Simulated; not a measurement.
# Se2CrK, B3LYP: a self-consistent calculation at fixed positions

Program: an electronic-structure code (development build), plane waves with its own PAW datasets. The cell is strained, with displaced atoms. It was generated, and needn't be a real material.

## Input

Lengths are in Å, energies in eV and positions fractional. Keys for the starting density, mixing and convergence are left out.

```yaml
crystal:
  lattice:
    - [-0.004401, 3.87041, -0.011611]
    - [3.394126, -1.939017, -0.002338]
    - [-1.112933, 1.959054, -7.480989]
  atoms:
    - { symbol: Se, position: [0.776364, 0.711473, 0.173746] }
    - { symbol: Se, position: [0.245986, 0.290344, 0.820681] }
    - { symbol: Cr, position: [0.524834, 0.040584, 0.002308] }
    - { symbol: K, position: [0.010959, 0.491693, 0.493694] }
kpoints:
  mp_grid: { grid: [3, 3, 2], shift: [0, 0, 0] }
magnetization:
  spin_polarized: false
scf:
  occupations: { method: fermi_dirac }
hamiltonian:
  pseudopotentials: { kind: paw }
  xc: b3lyp
basis:
  ecutwfc: 420
```

## Result

The hybrid ran on the mesh above. Its free energy and density were then corrected to a 5×5×3 mesh, by adding the change that a BLYP run showed between the two meshes.

- Free energy: -15886.7656 eV per cell, -3971.6914 eV per atom (its zero depends on the PAW datasets)
- Valence electrons: 55
- k-points at the start of the run: 10
- Spin: not polarised

Electrons near each atom are the smooth valence density's integral over a sphere (radii in Å: Se 1.40, Cr 1.40, K 1.40). The spheres may overlap, only waves up to 11 Å⁻¹ are summed, and the values aren't ionic charges.

| Atom | Electrons |
|---|---|
| Se 1 | 15.13 |
| Se 2 | 15.09 |
| Cr 3 | 13.10 |
| K 4 | 7.85 |

Long-wave Fourier components of the smooth valence density, as its integral over the cell times exp(-iG·r), in electrons:

| h k l | d, Å | Re | Im |
|---|---|---|---|
| 0 0 1 | 7.478 | 18.4 | -0.26 |
| 0 0 2 | 3.739 | 1.43 | -0.36 |
| 0 1 0 | 3.356 | -1.65 | -2.77 |
| 1 -1 1 | 3.329 | -1.64 | -1.42 |
| 1 0 0 | 3.318 | -2.07 | 1.01 |
| 0 1 -1 | 3.242 | -7.58 | -1.76 |
| 1 0 1 | 3.224 | 6.42 | 0.69 |
| 1 -1 0 | 3.221 | 6.51 | -1.72 |
| 0 1 1 | 2.909 | 30.0 | -1.79 |
| 1 -1 2 | 2.889 | -31.8 | 0.08 |
| 1 0 -1 | 2.872 | -31.8 | 3.39 |
| 0 1 -2 | 2.699 | -8.70 | -1.35 |
| 1 0 2 | 2.699 | 10.9 | 1.12 |
| 1 -1 -1 | 2.688 | 10.4 | -2.91 |

This state isn't known to be the ground state.
